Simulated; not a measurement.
# Si6N8Ge, PBE: a self-consistent calculation at fixed positions

Program: an electronic-structure code (development build), plane waves with its own PAW datasets. The cell is a crystal's, with a point defect. It was generated, and needn't be a real material.

## Input

Lengths are in Å, energies in eV and positions fractional. Keys for the starting density, mixing and convergence are left out.

```yaml
crystal:
  lattice:
    - [4.014483, 6.849756, -0.069401]
    - [-3.939915, 6.806705, 0.006197]
    - [-0.028893, -0.013946, 2.983551]
  atoms:
    - { symbol: Si, position: [0.748022, 0.422035, 0.246489] }
    - { symbol: Si, position: [0.621209, 0.153542, 0.733039] }
    - { symbol: Si, position: [0.809848, 0.760684, 0.282521] }
    - { symbol: Si, position: [0.251024, 0.59118, 0.690533] }
    - { symbol: Si, position: [0.410882, 0.858807, 0.192412] }
    - { symbol: Si, position: [0.194473, 0.247835, 0.790961] }
    - { symbol: "N", position: [0.986275, 0.334967, 0.227463] }
    - { symbol: "N", position: [0.683078, 0.350811, 0.782996] }
    - { symbol: "N", position: [0.658913, 0.050796, 0.230571] }
    - { symbol: "N", position: [0.953686, 0.737673, 0.775896] }
    - { symbol: "N", position: [0.297126, 0.676513, 0.157547] }
    - { symbol: "N", position: [0.324977, 0.968681, 0.763348] }
    - { symbol: "N", position: [0.685564, 0.655812, 0.235179] }
    - { symbol: "N", position: [0.34438, 0.323175, 0.730772] }
    - { symbol: Ge, position: [0.959056, 0.033037, 0.486044] }
kpoints:
  mp_grid: { grid: [3, 3, 6], shift: [0.0, 0.5, 0.5] }
magnetization:
  spin_polarized: false
scf:
  occupations: { method: fermi_dirac }
  lower_state_search: "off"
hamiltonian:
  pseudopotentials: { kind: paw }
  xc: pbe
basis:
  ecutwfc: 420
```

## Result

- Free energy: -11184.5254 eV per cell, -745.6350 eV per atom (its zero depends on the PAW datasets)
- Energy extrapolated to zero smearing: -11184.4639 eV per cell
- Valence electrons: 78
- k-points at the start of the run: 27
- Spin: not polarised

Electrons near each atom are the smooth valence density's integral over a sphere (radii in Å: Si 1.40, N 1.02, Ge 1.40). The spheres may overlap, only waves up to 11 Å⁻¹ are summed, and the values aren't ionic charges.

| Atom | Electrons |
|---|---|
| Si 1 | 6.06 |
| Si 2 | 5.62 |
| Si 3 | 5.27 |
| Si 4 | 4.72 |
| Si 5 | 5.14 |
| Si 6 | 4.65 |
| N 7 | 5.02 |
| N 8 | 5.24 |
| N 9 | 5.33 |
| N 10 | 5.01 |
| N 11 | 5.15 |
| N 12 | 5.32 |
| N 13 | 5.40 |
| N 14 | 5.25 |
| Ge 15 | 12.83 |

Long-wave Fourier components of the smooth valence density, as its integral over the cell times exp(-iG·r), in electrons:

| h k l | d, Å | Re | Im |
|---|---|---|---|
| 1 0 0 | 6.905 | 6.57 | 5.49 |
| 0 1 0 | 6.840 | 7.93 | -2.41 |
| 1 1 0 | 6.828 | 8.70 | 0.81 |
| 1 -1 0 | 3.977 | 4.03 | 1.70 |
| 2 1 0 | 3.969 | 6.12 | 1.94 |
| 1 2 0 | 3.932 | 6.06 | 0.73 |
| 2 0 0 | 3.452 | -1.69 | 7.57 |
| 0 2 0 | 3.420 | 1.32 | -2.11 |
| 2 2 0 | 3.414 | 0.28 | 2.14 |
| 0 0 1 | 2.983 | -5.01 | -0.37 |
| 1 0 -1 | 2.760 | -16.2 | -1.18 |
| 0 1 1 | 2.746 | -4.64 | 3.92 |
| 1 1 -1 | 2.743 | -1.24 | -1.65 |
| 1 1 1 | 2.724 | -13.1 | -1.23 |

This state isn't known to be the ground state.
